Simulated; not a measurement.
# Pb4Mg4Ga2, r2SCAN: a self-consistent calculation at fixed positions

Program: an electronic-structure code (development build), plane waves with its own PAW datasets. The cell is a known structure type with other elements put in, then strained and with its atoms displaced. It was generated, and needn't be a real material.

## Input

Lengths are in Å, energies in eV and positions fractional. Keys for the starting density, mixing and convergence are left out.

```yaml
crystal:
  lattice:
    - [4.805232, -0.014464, -0.014066]
    - [-0.014464, 4.871965, 0.024402]
    - [-0.034068, 0.059102, 11.711893]
  atoms:
    - { symbol: Pb, position: [0.998227, 0.495013, 0.876558] }
    - { symbol: Pb, position: [0.513313, 0.995146, 0.143112] }
    - { symbol: Mg, position: [0.003142, 0.025432, 0.998496] }
    - { symbol: Mg, position: [0.508663, 0.503337, 0.000792] }
    - { symbol: Mg, position: [0.007976, 0.483563, 0.632757] }
    - { symbol: Mg, position: [0.489211, 0.980263, 0.371804] }
    - { symbol: Ga, position: [0.984782, 0.548193, 0.248494] }
    - { symbol: Ga, position: [0.518752, 0.023311, 0.729341] }
    - { symbol: Pb, position: [0.004884, 0.013444, 0.50796] }
    - { symbol: Pb, position: [0.515362, 0.501051, 0.505013] }
kpoints:
  mp_grid: { grid: [4, 4, 2], shift: [0.0, 0.0, 0.5] }
magnetization:
  spin_polarized: false
scf:
  occupations: { method: fermi_dirac }
  lower_state_search: "off"
hamiltonian:
  pseudopotentials: { kind: paw }
  xc: r2scan
basis:
  ecutwfc: 500
```

## Result

- Free energy: -62967.2709 eV per cell, -6296.7271 eV per atom (its zero depends on the PAW datasets)
- Energy extrapolated to zero smearing: -62967.1796 eV per cell
- Valence electrons: 122
- k-points at the start of the run: 16
- Spin: not polarised

Electrons near each atom are the smooth valence density's integral over a sphere (radii in Å: Pb 1.40, Mg 1.40, Ga 1.40). The spheres may overlap, only waves up to 11 Å⁻¹ are summed, and the values aren't ionic charges.

| Atom | Electrons |
|---|---|
| Pb 1 | 12.22 |
| Pb 2 | 12.17 |
| Mg 3 | 8.90 |
| Mg 4 | 8.89 |
| Mg 5 | 8.99 |
| Mg 6 | 8.99 |
| Ga 7 | 11.53 |
| Ga 8 | 11.54 |
| Pb 9 | 12.15 |
| Pb 10 | 12.15 |

Long-wave Fourier components of the smooth valence density, as its integral over the cell times exp(-iG·r), in electrons:

| h k l | d, Å | Re | Im |
|---|---|---|---|
| 0 0 1 | 11.711 | -4.18 | 0.12 |
| 0 0 2 | 5.856 | 14.5 | -4.63 |
| 0 1 0 | 4.872 | 0.19 | -0.17 |
| 1 0 0 | 4.805 | 0.15 | 3.36 |
| 0 1 1 | 4.514 | 4.00 | -6.52 |
| 0 1 -1 | 4.482 | -9.28 | 5.91 |
| 1 0 -1 | 4.455 | 2.34 | -5.60 |
| 1 0 1 | 4.436 | 2.84 | 7.06 |
| 0 0 3 | 3.904 | -2.31 | 5.49 |
| 0 1 2 | 3.764 | -3.58 | -8.77 |
| 0 1 -2 | 3.727 | -0.44 | 1.90 |
| 1 0 -2 | 3.725 | 0.34 | -6.27 |
| 1 0 2 | 3.704 | 2.62 | 3.57 |
| 1 -1 0 | 3.431 | -18.5 | -0.80 |

This state isn't known to be the ground state.
